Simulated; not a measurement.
# AlMn5, RPBE: a self-consistent calculation at fixed positions

Program: an electronic-structure code (development build), plane waves with its own PAW datasets. The cell is disordered. It was generated, and needn't be a real material.

## Input

Lengths are in Å, energies in eV and positions fractional. Keys for the starting density, mixing and convergence are left out.

```yaml
crystal:
  lattice:
    - [3.779566, 0.646815, -0.676901]
    - [-0.156525, 4.594388, -0.282683]
    - [-0.031058, -0.390969, 4.939805]
  atoms:
    - { symbol: Al, position: [0.662684, 0.836554, 0.041187] }
    - { symbol: Mn, position: [0.235323, 0.575605, 0.12391] }
    - { symbol: Mn, position: [0.209293, 0.397691, 0.629618] }
    - { symbol: Mn, position: [0.792535, 0.138738, 0.735281] }
    - { symbol: Mn, position: [0.146785, 0.101864, 0.182846] }
    - { symbol: Mn, position: [0.322687, 0.857998, 0.591017] }
kpoints:
  mp_grid: { grid: [5, 4, 4], shift: [0.0, 0.0, 0.0] }
magnetization:
  spin_polarized: false
scf:
  occupations: { method: fermi_dirac }
  lower_state_search: "off"
hamiltonian:
  pseudopotentials: { kind: paw }
  xc: rpbe
basis:
  ecutwfc: 420
```

## Result

- Free energy: -20052.4109 eV per cell, -3342.0685 eV per atom (its zero depends on the PAW datasets)
- Energy extrapolated to zero smearing: -20052.2324 eV per cell
- Valence electrons: 78
- k-points at the start of the run: 42
- Spin: not polarised

Electrons near each atom are the smooth valence density's integral over a sphere (radii in Å: Al 1.40, Mn 1.40). The spheres may overlap, only waves up to 11 Å⁻¹ are summed, and the values aren't ionic charges.

| Atom | Electrons |
|---|---|
| Al 1 | 2.74 |
| Mn 2 | 14.84 |
| Mn 3 | 14.85 |
| Mn 4 | 14.83 |
| Mn 5 | 15.01 |
| Mn 6 | 14.97 |

Long-wave Fourier components of the smooth valence density, as its integral over the cell times exp(-iG·r), in electrons:

| h k l | d, Å | Re | Im |
|---|---|---|---|
| 0 0 1 | 4.830 | -4.79 | 7.90 |
| 0 1 0 | 4.528 | 5.65 | -7.82 |
| 1 0 0 | 3.793 | 8.53 | -30.8 |
| 0 1 -1 | 3.512 | -9.91 | -3.48 |
| 1 0 -1 | 3.277 | 18.0 | 8.25 |
| 0 1 1 | 3.128 | 2.77 | 2.64 |
| 1 1 0 | 3.096 | 9.30 | 0.66 |
| 1 1 -1 | 2.918 | 9.90 | 2.55 |
| 1 0 1 | 2.757 | -7.04 | -0.83 |
| 1 -1 0 | 2.750 | -7.13 | 20.7 |
| 1 -1 -1 | 2.451 | 14.9 | 11.6 |
| 0 0 2 | 2.415 | -11.3 | -34.2 |
| 1 1 1 | 2.377 | -2.43 | 7.32 |
| 1 -1 1 | 2.333 | -3.69 | -11.5 |

This state isn't known to be the ground state.
